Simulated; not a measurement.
# AuC4O4, r2SCAN: a self-consistent calculation at fixed positions

Program: an electronic-structure code (development build), plane waves with its own PAW datasets. The system is an isolated atom, molecule or cluster in a periodic box.

## Input

Lengths are in Å, energies in eV and positions fractional. Keys for the starting density, mixing and convergence are left out.

```yaml
crystal:
  lattice:
    - [16.894152, 0.0, 0.0]
    - [0.0, 15.646823, 0.0]
    - [0.0, 0.0, 15.077949]
  atoms:
    - { symbol: Au, position: [0.491948043, 0.503309231, 0.504537988] }
    - { symbol: C, position: [0.52986025, 0.410167876, 0.419668754] }
    - { symbol: O, position: [0.554503053, 0.356149423, 0.369586536] }
    - { symbol: C, position: [0.608090219, 0.54701985, 0.505032807] }
    - { symbol: O, position: [0.670145797, 0.57286049, 0.505063981] }
    - { symbol: C, position: [0.468805213, 0.588448085, 0.590383406] }
    - { symbol: O, position: [0.45092998, 0.643850577, 0.630413464] }
    - { symbol: C, position: [0.390899393, 0.459596114, 0.506970186] }
    - { symbol: O, position: [0.329854203, 0.424465012, 0.508660326] }
kpoints:
  mp_grid: { grid: [1, 1, 1], shift: [0.0, 0.0, 0.0] }
magnetization:
  spin_polarized: false
scf:
  occupations: { method: fermi_dirac }
  lower_state_search: "off"
hamiltonian:
  pseudopotentials: { kind: paw }
  xc: r2scan
total_charge: 1
basis:
  ecutwfc: 500
```

## Result

- Free energy: -16427.0811 eV per cell, -1825.2312 eV per atom (its zero depends on the PAW datasets)
- Energy extrapolated to zero smearing: -16427.0191 eV per cell
- Valence electrons: 58
- k-points at the start of the run: 1
- Spin: not polarised

Electrons near each atom are the smooth valence density's integral over a sphere (radii in Å: Au 1.40, C 1.06, O 0.95). The spheres may overlap, only waves up to 11 Å⁻¹ are summed, and the values aren't ionic charges.

| Atom | Electrons |
|---|---|
| Au 1 | 18.60 |
| C 2 | 4.50 |
| O 3 | 5.82 |
| C 4 | 4.91 |
| O 5 | 5.99 |
| C 6 | 5.22 |
| O 7 | 6.05 |
| C 8 | 4.91 |
| O 9 | 5.91 |

Long-wave Fourier components of the smooth valence density, as its integral over the cell times exp(-iG·r), in electrons:

| h k l | d, Å | Re | Im |
|---|---|---|---|
| 1 0 0 | 16.894 | -48.5 | -0.83 |
| 0 1 0 | 15.647 | -49.8 | 0.38 |
| 0 0 1 | 15.078 | -52.1 | 1.49 |
| 1 1 0 | 11.480 | 39.4 | 0.42 |
| 1 -1 0 | 11.480 | 43.7 | 1.31 |
| 1 0 1 | 11.249 | 46.7 | -0.35 |
| 1 0 -1 | 11.249 | 39.4 | 2.03 |
| 0 1 1 | 10.857 | 37.1 | -1.70 |
| 0 1 -1 | 10.857 | 54.2 | 1.06 |
| 1 1 1 | 9.134 | -28.9 | 0.29 |
| 1 1 -1 | 9.134 | -40.3 | -1.26 |
| 1 -1 1 | 9.134 | -51.3 | 0.20 |
| 1 -1 -1 | 9.134 | -30.3 | -2.66 |
| 2 0 0 | 8.447 | 28.5 | 1.56 |

This state isn't known to be the ground state.
